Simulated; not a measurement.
# Si2HoPt2, PBE: a self-consistent calculation at fixed positions

Program: an electronic-structure code (development build), plane waves with its own PAW datasets. The cell is a known structure type with other elements put in, then strained and with its atoms displaced. It was generated, and needn't be a real material.

## Input

Lengths are in Å, energies in eV and positions fractional. Keys for the starting density, mixing and convergence are left out.

```yaml
crystal:
  lattice:
    - [0.009631, 4.149085, 0.003624]
    - [4.144577, 0.009631, -0.000827]
    - [2.078107, 2.074961, -5.042141]
  atoms:
    - { symbol: Si, position: [0.335406, 0.384274, 0.277451] }
    - { symbol: Si, position: [0.642686, 0.658038, 0.717375] }
    - { symbol: Ho, position: [0.019954, 0.993752, 0.005539] }
    - { symbol: Pt, position: [0.767785, 0.233381, 0.494912] }
    - { symbol: Pt, position: [0.211689, 0.754127, 0.509474] }
kpoints:
  mp_grid: { grid: [5, 5, 4], shift: [0.0, 0.5, 0.0] }
magnetization:
  spin_polarized: false
scf:
  occupations: { method: fermi_dirac }
  lower_state_search: "off"
hamiltonian:
  pseudopotentials: { kind: paw }
  xc: pbe
basis:
  ecutwfc: 420
```

## Result

- Free energy: -37638.3092 eV per cell, -7527.6618 eV per atom (its zero depends on the PAW datasets)
- Energy extrapolated to zero smearing: -37637.9522 eV per cell
- Valence electrons: 65
- k-points at the start of the run: 51
- Spin: not polarised

Electrons near each atom are the smooth valence density's integral over a sphere (radii in Å: Si 1.40, Ho 1.40, Pt 1.40). The spheres may overlap, only waves up to 11 Å⁻¹ are summed, and the values aren't ionic charges.

| Atom | Electrons |
|---|---|
| Si 1 | 4.05 |
| Si 2 | 4.18 |
| Ho 3 | 18.92 |
| Pt 4 | 17.49 |
| Pt 5 | 17.48 |

Long-wave Fourier components of the smooth valence density, as its integral over the cell times exp(-iG·r), in electrons:

| h k l | d, Å | Re | Im |
|---|---|---|---|
| 0 0 1 | 5.043 | -13.2 | -0.21 |
| 1 0 0 | 3.840 | 18.1 | -1.83 |
| 1 0 1 | 3.835 | 9.47 | -2.92 |
| 0 1 1 | 3.834 | 10.5 | 0.27 |
| 0 1 0 | 3.833 | 15.0 | 1.01 |
| 1 1 1 | 2.939 | -5.92 | -3.67 |
| 1 -1 0 | 2.925 | -5.55 | -2.27 |
| 1 0 -1 | 2.615 | 9.27 | -1.38 |
| 0 1 2 | 2.612 | 16.3 | -0.46 |
| 0 1 -1 | 2.611 | 13.0 | 0.71 |
| 1 0 2 | 2.610 | 14.7 | -2.20 |
| 1 1 0 | 2.540 | 29.6 | 0.90 |
| 1 1 2 | 2.538 | 29.8 | -0.44 |
| 1 -1 -1 | 2.532 | 28.8 | -0.97 |

This state isn't known to be the ground state.
